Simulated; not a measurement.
# CH2F2, r2SCAN: a self-consistent calculation at fixed positions

Program: an electronic-structure code (development build), plane waves with its own PAW datasets. The system is an isolated atom, molecule or cluster in a periodic box.

## Input

Lengths are in Å, energies in eV and positions fractional. Keys for the starting density, mixing and convergence are left out.

```yaml
crystal:
  lattice:
    - [11.751623, 0.0, 0.0]
    - [0.0, 11.583784, 0.0]
    - [0.0, 0.0, 11.478025]
  atoms:
    - { symbol: C, position: [0.497793465, 0.499100382, 0.486636723] }
    - { symbol: H, position: [0.52040599, 0.485325925, 0.576226584] }
    - { symbol: H, position: [0.466731663, 0.419904416, 0.447428178] }
    - { symbol: F, position: [0.586092769, 0.53797242, 0.423773416] }
    - { symbol: F, position: [0.413907231, 0.580095584, 0.477801742] }
kpoints:
  mp_grid: { grid: [1, 1, 1], shift: [0.0, 0.0, 0.0] }
magnetization:
  spin_polarized: false
scf:
  occupations: { method: gaussian, width: 0.0406 }
  lower_state_search: "off"
hamiltonian:
  pseudopotentials: { kind: paw }
  xc: r2scan
basis:
  ecutwfc: 500
```

## Result

- Free energy: -1902.2757 eV per cell, -380.4551 eV per atom (its zero depends on the PAW datasets)
- Energy extrapolated to zero smearing: -1902.2757 eV per cell
- Valence electrons: 20
- k-points at the start of the run: 1
- Spin: not polarised

Electrons near each atom are the smooth valence density's integral over a sphere (radii in Å: C 1.06, H 0.66, F 0.96). The spheres may overlap, only waves up to 11 Å⁻¹ are summed, and the values aren't ionic charges.

| Atom | Electrons |
|---|---|
| C 1 | 5.28 |
| H 2 | 0.92 |
| H 3 | 0.91 |
| F 4 | 6.88 |
| F 5 | 6.86 |

Long-wave Fourier components of the smooth valence density, as its integral over the cell times exp(-iG·r), in electrons:

| h k l | d, Å | Re | Im |
|---|---|---|---|
| 1 0 0 | 11.752 | -17.5 | -0.13 |
| 0 1 0 | 11.584 | -18.3 | 4.52 |
| 0 0 1 | 11.478 | -18.5 | -4.40 |
| 1 1 0 | 8.250 | 16.8 | -3.97 |
| 1 -1 0 | 8.250 | 15.2 | 3.50 |
| 1 0 1 | 8.211 | 17.2 | 4.21 |
| 1 0 -1 | 8.211 | 15.1 | -3.22 |
| 0 1 1 | 8.153 | 18.0 | -0.17 |
| 0 1 -1 | 8.153 | 15.8 | -8.31 |
| 1 1 1 | 6.699 | -17.7 | 0.13 |
| 1 1 -1 | 6.699 | -13.7 | 6.63 |
| 1 -1 1 | 6.699 | -14.1 | -7.23 |
| 1 -1 -1 | 6.699 | -13.8 | -0.02 |
| 2 0 0 | 5.876 | 11.0 | 0.23 |

This state isn't known to be the ground state.
